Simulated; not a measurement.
# HfCs2Cl6, PBE with spin-orbit coupling: a self-consistent calculation at fixed positions

Program: an electronic-structure code (development build), plane waves with its own PAW datasets. The cell is a known structure type with other elements put in, at an estimated volume. It was generated, and needn't be a real material.

## Input

Lengths are in Å, energies in eV and positions fractional. Keys for the starting density, mixing and convergence are left out.

```yaml
crystal:
  lattice:
    - [3.690862, 6.392758, 0.0]
    - [-3.690862, 6.392758, 0.0]
    - [0.0, 0.0, 5.775997]
  atoms:
    - { symbol: Hf, position: [0.0, 0.0, 0.0] }
    - { symbol: Cs, position: [0.3333, 0.3334, 0.692] }
    - { symbol: Cs, position: [0.6667, 0.6666, 0.308] }
    - { symbol: Cl, position: [0.16, 0.68, 0.198] }
    - { symbol: Cl, position: [0.16, 0.16, 0.198] }
    - { symbol: Cl, position: [0.68, 0.16, 0.198] }
    - { symbol: Cl, position: [0.84, 0.32, 0.802] }
    - { symbol: Cl, position: [0.32, 0.84, 0.802] }
    - { symbol: Cl, position: [0.84, 0.84, 0.802] }
kpoints:
  mp_grid: { grid: [3, 3, 3], shift: [0.0, 0.0, 0.0] }
magnetization:
  noncollinear: true
  spin_orbit: true
scf:
  occupations: { method: gaussian, width: 0.0126 }
hamiltonian:
  pseudopotentials: { kind: paw_fr }
  xc: pbe
basis:
  ecutwfc: 420
```

## Result

- Free energy: -33583.9631 eV per cell, -3731.5515 eV per atom (its zero depends on the PAW datasets)
- Energy extrapolated to zero smearing: -33583.9631 eV per cell
- Valence electrons: 86
- k-points at the start of the run: 10
- Spin: spinor wavefunctions, with every site's spin moment under 0.01 μB

Electrons near each atom are the smooth valence density's integral over a sphere (radii in Å: Hf 1.40, Cs 1.40, Cl 1.28). The spheres may overlap, only waves up to 11 Å⁻¹ are summed, and the values aren't ionic charges.

| Atom | Electrons |
|---|---|
| Hf 1 | 24.37 |
| Cs 2 | 6.68 |
| Cs 3 | 6.68 |
| Cl 4 | 6.32 |
| Cl 5 | 6.32 |
| Cl 6 | 6.32 |
| Cl 7 | 6.32 |
| Cl 8 | 6.32 |
| Cl 9 | 6.32 |

Long-wave Fourier components of the smooth valence density, as the integral over the cell of the density times exp(-iG·r), in electrons:

| h k l | d, Å | Re | Im |
|---|---|---|---|
| 0 1 0 | 6.393 | 24.3 | 0.00 |
| 1 0 0 | 6.393 | 24.3 | 0.00 |
| 1 1 0 | 6.393 | 24.3 | 0.00 |
| 0 0 1 | 5.776 | 29.5 | 0.00 |
| 0 1 1 | 4.286 | 25.2 | 0.00 |
| 0 1 -1 | 4.286 | 23.9 | 0.00 |
| 1 0 1 | 4.286 | 25.2 | 0.00 |
| 1 0 -1 | 4.286 | 23.9 | 0.00 |
| 1 1 1 | 4.286 | 23.9 | 0.00 |
| 1 1 -1 | 4.286 | 25.2 | 0.00 |
| 1 2 0 | 3.691 | 18.9 | 0.00 |
| 1 -1 0 | 3.691 | 18.9 | 0.00 |
| 2 1 0 | 3.691 | 18.9 | 0.00 |
| 0 2 0 | 3.196 | 3.08 | 0.00 |

This state isn't known to be the ground state.
